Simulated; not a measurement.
# Bi4I4S4, PBE: a self-consistent calculation at fixed positions

Program: an electronic-structure code (development build), plane waves with its own PAW datasets. The cell is strained, with displaced atoms. It was generated, and needn't be a real material.

## Input

Lengths are in Å, energies in eV and positions fractional. Keys for the starting density, mixing and convergence are left out.

```yaml
crystal:
  lattice:
    - [8.281762, 0.039716, -0.02008]
    - [0.04765, 9.942628, -0.120236]
    - [-0.009826, -0.049042, 4.183259]
  atoms:
    - { symbol: Bi, position: [0.143546, 0.12794, 0.342464] }
    - { symbol: Bi, position: [0.854553, 0.901285, 0.723836] }
    - { symbol: Bi, position: [0.593309, 0.357541, 0.174903] }
    - { symbol: Bi, position: [0.355066, 0.589752, 0.728957] }
    - { symbol: I, position: [0.477594, 0.82708, 0.233514] }
    - { symbol: I, position: [0.489544, 0.186889, 0.827398] }
    - { symbol: I, position: [0.978697, 0.675763, 0.255111] }
    - { symbol: I, position: [0.031466, 0.333741, 0.779484] }
    - { symbol: S, position: [0.847704, 0.079485, 0.224718] }
    - { symbol: S, position: [0.233478, 0.954059, 0.692679] }
    - { symbol: S, position: [0.324231, 0.43566, 0.272114] }
    - { symbol: S, position: [0.678706, 0.533309, 0.865429] }
kpoints:
  mp_grid: { grid: [2, 2, 4], shift: [0.5, 0.5, 0.5] }
magnetization:
  spin_polarized: false
scf:
  occupations: { method: fermi_dirac }
  lower_state_search: "off"
hamiltonian:
  pseudopotentials: { kind: paw }
  xc: pbe
basis:
  ecutwfc: 420
```

## Result

- Free energy: -83244.7476 eV per cell, -6937.0623 eV per atom (its zero depends on the PAW datasets)
- Energy extrapolated to zero smearing: -83244.7432 eV per cell
- Valence electrons: 152
- k-points at the start of the run: 8
- Spin: not polarised

Electrons near each atom are the smooth valence density's integral over a sphere (radii in Å: Bi 1.40, I 1.40, S 1.32). The spheres may overlap, only waves up to 11 Å⁻¹ are summed, and the values aren't ionic charges.

| Atom | Electrons |
|---|---|
| Bi 1 | 12.85 |
| Bi 2 | 12.57 |
| Bi 3 | 13.27 |
| Bi 4 | 12.70 |
| I 5 | 15.05 |
| I 6 | 15.37 |
| I 7 | 15.06 |
| I 8 | 15.13 |
| S 9 | 5.30 |
| S 10 | 5.27 |
| S 11 | 5.53 |
| S 12 | 5.36 |

Long-wave Fourier components of the smooth valence density, as its integral over the cell times exp(-iG·r), in electrons:

| h k l | d, Å | Re | Im |
|---|---|---|---|
| 0 1 0 | 9.940 | -1.46 | -7.57 |
| 1 0 0 | 8.281 | -4.21 | -8.20 |
| 1 1 0 | 6.393 | 0.62 | 6.12 |
| 1 -1 0 | 6.333 | 10.2 | -0.42 |
| 0 2 0 | 4.970 | -13.6 | 2.82 |
| 1 2 0 | 4.279 | -13.6 | -6.83 |
| 1 -2 0 | 4.244 | 17.7 | 5.43 |
| 0 0 1 | 4.182 | 6.44 | -0.38 |
| 2 0 0 | 4.141 | 35.1 | 6.71 |
| 0 1 -1 | 3.888 | -21.2 | -5.72 |
| 2 1 0 | 3.835 | -34.1 | 0.16 |
| 0 1 1 | 3.823 | 6.26 | -9.31 |
| 2 -1 0 | 3.809 | 24.0 | 8.21 |
| 1 0 -1 | 3.740 | -14.8 | 7.61 |

This state isn't known to be the ground state.
